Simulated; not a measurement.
# Gd2Pd2K2O6, r2SCAN: a self-consistent calculation at fixed positions

Program: an electronic-structure code (development build), plane waves with its own PAW datasets. The cell is strained, with displaced atoms. It was generated, and needn't be a real material.

## Input

Lengths are in Å, energies in eV and positions fractional. Keys for the starting density, mixing and convergence are left out.

```yaml
crystal:
  lattice:
    - [0.031795, 3.797192, 0.085516]
    - [6.617599, -1.845649, -0.096798]
    - [1.917259, -0.14025, -6.988906]
  atoms:
    - { symbol: Gd, position: [0.669867, 0.303956, 0.898888] }
    - { symbol: Gd, position: [0.378291, 0.694966, 0.051328] }
    - { symbol: Pd, position: [0.043579, 0.04141, 0.214073] }
    - { symbol: Pd, position: [0.021212, 0.972101, 0.799455] }
    - { symbol: K, position: [0.37508, 0.70448, 0.5591] }
    - { symbol: K, position: [0.655711, 0.288506, 0.453055] }
    - { symbol: O, position: [0.821935, 0.678687, 0.865239] }
    - { symbol: O, position: [0.186797, 0.352463, 0.102839] }
    - { symbol: O, position: [0.478821, 0.002468, 0.811479] }
    - { symbol: O, position: [0.512271, 0.013334, 0.188768] }
    - { symbol: O, position: [0.141242, 0.313724, 0.723059] }
    - { symbol: O, position: [0.836188, 0.68564, 0.290751] }
kpoints:
  mp_grid: { grid: [5, 3, 3], shift: [0.5, 0.5, 0.5] }
magnetization:
  spin_polarized: false
scf:
  occupations: { method: fermi_dirac }
  lower_state_search: standard
hamiltonian:
  pseudopotentials: { kind: paw }
  xc: r2scan
basis:
  ecutwfc: 500
```

## Result

- Free energy: -39150.9808 eV per cell, -3262.5817 eV per atom (its zero depends on the PAW datasets)
- Energy extrapolated to zero smearing: -39150.8140 eV per cell
- Valence electrons: 126
- k-points at the start of the run: 23
- Spin: not polarised

Electrons near each atom are the smooth valence density's integral over a sphere (radii in Å: Gd 1.40, Pd 1.40, K 1.40, O 0.95). The spheres may overlap, only waves up to 11 Å⁻¹ are summed, and the values aren't ionic charges.

| Atom | Electrons |
|---|---|
| Gd 1 | 15.95 |
| Gd 2 | 15.94 |
| Pd 3 | 17.76 |
| Pd 4 | 18.33 |
| K 5 | 7.91 |
| K 6 | 7.90 |
| O 7 | 5.78 |
| O 8 | 5.71 |
| O 9 | 5.97 |
| O 10 | 5.79 |
| O 11 | 5.70 |
| O 12 | 5.58 |

Long-wave Fourier components of the smooth valence density, as its integral over the cell times exp(-iG·r), in electrons:

| h k l | d, Å | Re | Im |
|---|---|---|---|
| 0 0 1 | 6.968 | 32.0 | 5.41 |
| 0 1 0 | 6.381 | 18.0 | -1.42 |
| 0 1 1 | 5.515 | 8.72 | -0.20 |
| 0 1 -1 | 4.173 | -1.06 | 2.31 |
| 1 0 0 | 3.665 | 3.74 | -2.34 |
| 1 -1 0 | 3.609 | 7.00 | -1.31 |
| 0 1 2 | 3.484 | -22.8 | 6.56 |
| 0 0 2 | 3.484 | -15.2 | 6.32 |
| 1 -1 -1 | 3.374 | -5.63 | 5.52 |
| 1 0 1 | 3.291 | -5.63 | -2.65 |
| 0 2 1 | 3.257 | -15.0 | -3.29 |
| 1 0 -1 | 3.198 | 3.45 | -2.55 |
| 0 2 0 | 3.191 | -6.01 | -2.50 |
| 1 -1 1 | 3.058 | 7.36 | -1.30 |

This state isn't known to be the ground state.
